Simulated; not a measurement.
# Nd2Co4, PBE: a self-consistent calculation at fixed positions

Program: an electronic-structure code (development build), plane waves with its own PAW datasets. The cell matches entry 1524420 of the Crystallography Open Database, at 0.971 times its volume per atom.

## Input

Lengths are in Å, energies in eV and positions fractional. Keys for the starting density, mixing and convergence are left out.

```yaml
crystal:
  lattice:
    - [0.0, 3.61437086, 3.61437086]
    - [3.61437086, 0.0, 3.61437086]
    - [3.61437086, 3.61437086, 0.0]
  atoms:
    - { symbol: Nd, position: [0.0, 0.0, 0.0] }
    - { symbol: Nd, position: [0.25, 0.25, 0.25] }
    - { symbol: Co, position: [0.625, 0.625, 0.625] }
    - { symbol: Co, position: [0.125, 0.625, 0.625] }
    - { symbol: Co, position: [0.625, 0.625, 0.125] }
    - { symbol: Co, position: [0.625, 0.125, 0.625] }
kpoints:
  mp_grid: { grid: [4, 4, 4], shift: [0.0, 0.0, 0.0] }
magnetization:
  spin_polarized: true
scf:
  occupations: { method: fermi_dirac }
hamiltonian:
  pseudopotentials: { kind: paw }
  xc: pbe
basis:
  ecutwfc: 420
```

## Result

- Free energy: -35167.5321 eV per cell, -5861.2554 eV per atom (its zero depends on the PAW datasets)
- Energy extrapolated to zero smearing: -35167.2872 eV per cell
- Valence electrons: 96
- k-points at the start of the run: 8
- Spin: collinear
- Total spin moment of the cell: about 3.0 μB

Electrons near each atom are the smooth valence density's integral over a sphere (radii in Å: Nd 1.40, Co 1.39). The spheres may overlap, only waves up to 11 Å⁻¹ are summed, and the values aren't ionic charges. The spin moments are the program's own, from other spheres that don't overlap.

| Atom | Electrons | Spin moment, μB |
|---|---|---|
| Nd 1 | 11.85 | 3.37 |
| Nd 2 | 11.85 | 3.37 |
| Co 3 | 16.79 | -1.20 |
| Co 4 | 16.79 | -1.20 |
| Co 5 | 16.79 | -1.20 |
| Co 6 | 16.79 | -1.20 |

Long-wave Fourier components of the smooth valence density, as its integral over the cell times exp(-iG·r), in electrons:

| h k l | d, Å | Re | Im |
|---|---|---|---|
| 0 0 1 | 4.173 | -11.2 | 11.2 |
| 0 1 0 | 4.173 | -11.2 | 11.2 |
| 1 0 0 | 4.173 | -11.2 | 11.2 |
| 1 1 1 | 4.173 | -11.2 | -11.2 |
| 0 1 -1 | 2.556 | 10.4 | 0.00 |
| 1 0 -1 | 2.556 | 10.4 | 0.00 |
| 1 1 2 | 2.556 | 10.4 | 0.00 |
| 1 2 1 | 2.556 | 10.4 | 0.00 |
| 1 -1 0 | 2.556 | 10.4 | 0.00 |
| 2 1 1 | 2.556 | 10.4 | 0.00 |
| 0 1 2 | 2.179 | 18.3 | 18.3 |
| 0 2 1 | 2.179 | 18.3 | 18.3 |
| 1 0 2 | 2.179 | 18.3 | 18.3 |
| 1 1 -1 | 2.179 | 18.3 | -18.3 |

This state isn't known to be the ground state. An open f shell has many self-consistent states, and a run often ends in a higher one.
